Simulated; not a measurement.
# Ba2Br2F2, LDA with spin-orbit coupling: a self-consistent calculation at fixed positions

Program: an electronic-structure code (development build), plane waves with its own PAW datasets. The cell is strained, with displaced atoms. It was generated, and needn't be a real material.

## Input

Lengths are in Å, energies in eV and positions fractional. Keys for the starting density, mixing and convergence are left out.

```yaml
crystal:
  lattice:
    - [4.605311, -0.084715, -0.011091]
    - [-0.084715, 4.447125, -0.047563]
    - [-0.018307, -0.078509, 7.206538]
  atoms:
    - { symbol: Ba, position: [0.225491, 0.210245, 0.201393] }
    - { symbol: Ba, position: [0.748491, 0.725276, 0.819028] }
    - { symbol: Br, position: [0.303756, 0.208195, 0.691007] }
    - { symbol: Br, position: [0.741343, 0.806612, 0.394022] }
    - { symbol: F, position: [0.762529, 0.219494, 0.987459] }
    - { symbol: F, position: [0.279823, 0.780647, 0.006668] }
kpoints:
  mp_grid: { grid: [4, 4, 3], shift: [0.5, 0.0, 0.0] }
magnetization:
  noncollinear: true
  spin_orbit: true
scf:
  occupations: { method: fermi_dirac }
hamiltonian:
  pseudopotentials: { kind: paw_fr }
  xc: lda
total_charge: 2
basis:
  ecutwfc: 420
```

## Result

- Free energy: -18566.0530 eV per cell, -3094.3422 eV per atom (its zero depends on the PAW datasets)
- Energy extrapolated to zero smearing: -18565.9193 eV per cell
- Valence electrons: 46
- k-points at the start of the run: 24
- Spin: spinor wavefunctions, with every site's spin moment under 0.01 μB

Electrons near each atom are the smooth valence density's integral over a sphere (radii in Å: Ba 1.40, Br 1.40, F 0.96). The spheres may overlap, only waves up to 11 Å⁻¹ are summed, and the values aren't ionic charges.

| Atom | Electrons |
|---|---|
| Ba 1 | 7.27 |
| Ba 2 | 7.30 |
| Br 3 | 5.67 |
| Br 4 | 5.73 |
| F 5 | 6.61 |
| F 6 | 6.62 |

Long-wave Fourier components of the smooth valence density, as its integral over the cell times exp(-iG·r), in electrons:

| h k l | d, Å | Re | Im |
|---|---|---|---|
| 0 0 1 | 7.205 | 12.5 | 1.77 |
| 1 0 0 | 4.603 | -1.65 | 0.50 |
| 0 1 0 | 4.444 | 5.76 | 0.05 |
| 1 0 -1 | 3.889 | 4.31 | 0.70 |
| 1 0 1 | 3.869 | -3.89 | -2.87 |
| 0 1 -1 | 3.820 | 3.45 | 0.84 |
| 0 1 1 | 3.746 | -1.50 | -2.60 |
| 0 0 2 | 3.603 | 3.31 | 2.38 |
| 1 -1 0 | 3.259 | 2.17 | 0.05 |
| 1 1 0 | 3.139 | -2.10 | -2.41 |
| 1 -1 1 | 2.983 | -8.94 | 1.00 |
| 1 -1 -1 | 2.956 | -13.2 | 0.66 |
| 1 1 -1 | 2.898 | 11.5 | -1.97 |
| 1 1 1 | 2.858 | 10.3 | -3.30 |

A later search on this cell and these settings reached a lower state, so the state above isn't the ground state.
